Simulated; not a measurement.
# Mn3Rh3As3, PBE: a self-consistent calculation at fixed positions

Program: an electronic-structure code (development build), plane waves with its own PAW datasets. The cell matches entry 1008986 of the Crystallography Open Database, at 0.998 times its volume per atom.

## Input

Lengths are in Å, energies in eV and positions fractional. Keys for the starting density, mixing and convergence are left out.

```yaml
crystal:
  lattice:
    - [6.478523, 0.0, 0.0]
    - [-3.239261, 5.610568, 0.0]
    - [0.0, 0.0, 3.712008]
  atoms:
    - { symbol: Mn, position: [0.58, 0.0, 0.5] }
    - { symbol: Mn, position: [0.42, 0.42, 0.5] }
    - { symbol: Mn, position: [0.0, 0.58, 0.5] }
    - { symbol: Rh, position: [0.255, 0.0, 0.0] }
    - { symbol: Rh, position: [0.745, 0.745, 0.0] }
    - { symbol: Rh, position: [0.0, 0.255, 0.0] }
    - { symbol: As, position: [0.0, 0.0, 0.5] }
    - { symbol: As, position: [0.3333, 0.6667, 0.0] }
    - { symbol: As, position: [0.6667, 0.3333, 0.0] }
kpoints:
  mp_grid: { grid: [3, 3, 5], shift: [0.0, 0.0, 0.0] }
magnetization:
  spin_polarized: false
scf:
  occupations: { method: fermi_dirac }
  lower_state_search: "off"
hamiltonian:
  pseudopotentials: { kind: paw }
  xc: pbe
basis:
  ecutwfc: 420
```

## Result

- Free energy: -45472.9815 eV per cell, -5052.5535 eV per atom (its zero depends on the PAW datasets)
- Energy extrapolated to zero smearing: -45472.6718 eV per cell
- Valence electrons: 141
- k-points at the start of the run: 12
- Spin: not polarised

Electrons near each atom are the smooth valence density's integral over a sphere (radii in Å: Mn 1.40, Rh 1.40, As 1.40). The spheres may overlap, only waves up to 11 Å⁻¹ are summed, and the values aren't ionic charges.

| Atom | Electrons |
|---|---|
| Mn 1 | 14.29 |
| Mn 2 | 14.29 |
| Mn 3 | 14.29 |
| Rh 4 | 16.47 |
| Rh 5 | 16.47 |
| Rh 6 | 16.47 |
| As 7 | 14.56 |
| As 8 | 14.42 |
| As 9 | 14.42 |

Long-wave Fourier components of the smooth valence density, as its integral over the cell times exp(-iG·r), in electrons:

| h k l | d, Å | Re | Im |
|---|---|---|---|
| 0 1 0 | 5.611 | 3.78 | 0.00 |
| 1 0 0 | 5.611 | 3.78 | 0.00 |
| 1 -1 0 | 5.611 | 3.77 | 0.00 |
| 0 0 1 | 3.712 | 13.7 | 0.00 |
| 1 1 0 | 3.239 | 6.12 | -3.84 |
| 1 -2 0 | 3.239 | 6.12 | -3.84 |
| 2 -1 0 | 3.239 | 6.12 | 3.84 |
| 0 1 1 | 3.096 | -2.19 | 0.00 |
| 0 1 -1 | 3.096 | -2.19 | 0.00 |
| 1 0 1 | 3.096 | -2.19 | 0.00 |
| 1 0 -1 | 3.096 | -2.19 | 0.00 |
| 1 -1 1 | 3.096 | -2.20 | 0.00 |
| 1 -1 -1 | 3.096 | -2.20 | 0.00 |
| 0 2 0 | 2.805 | 10.5 | 0.00 |

This state isn't known to be the ground state.
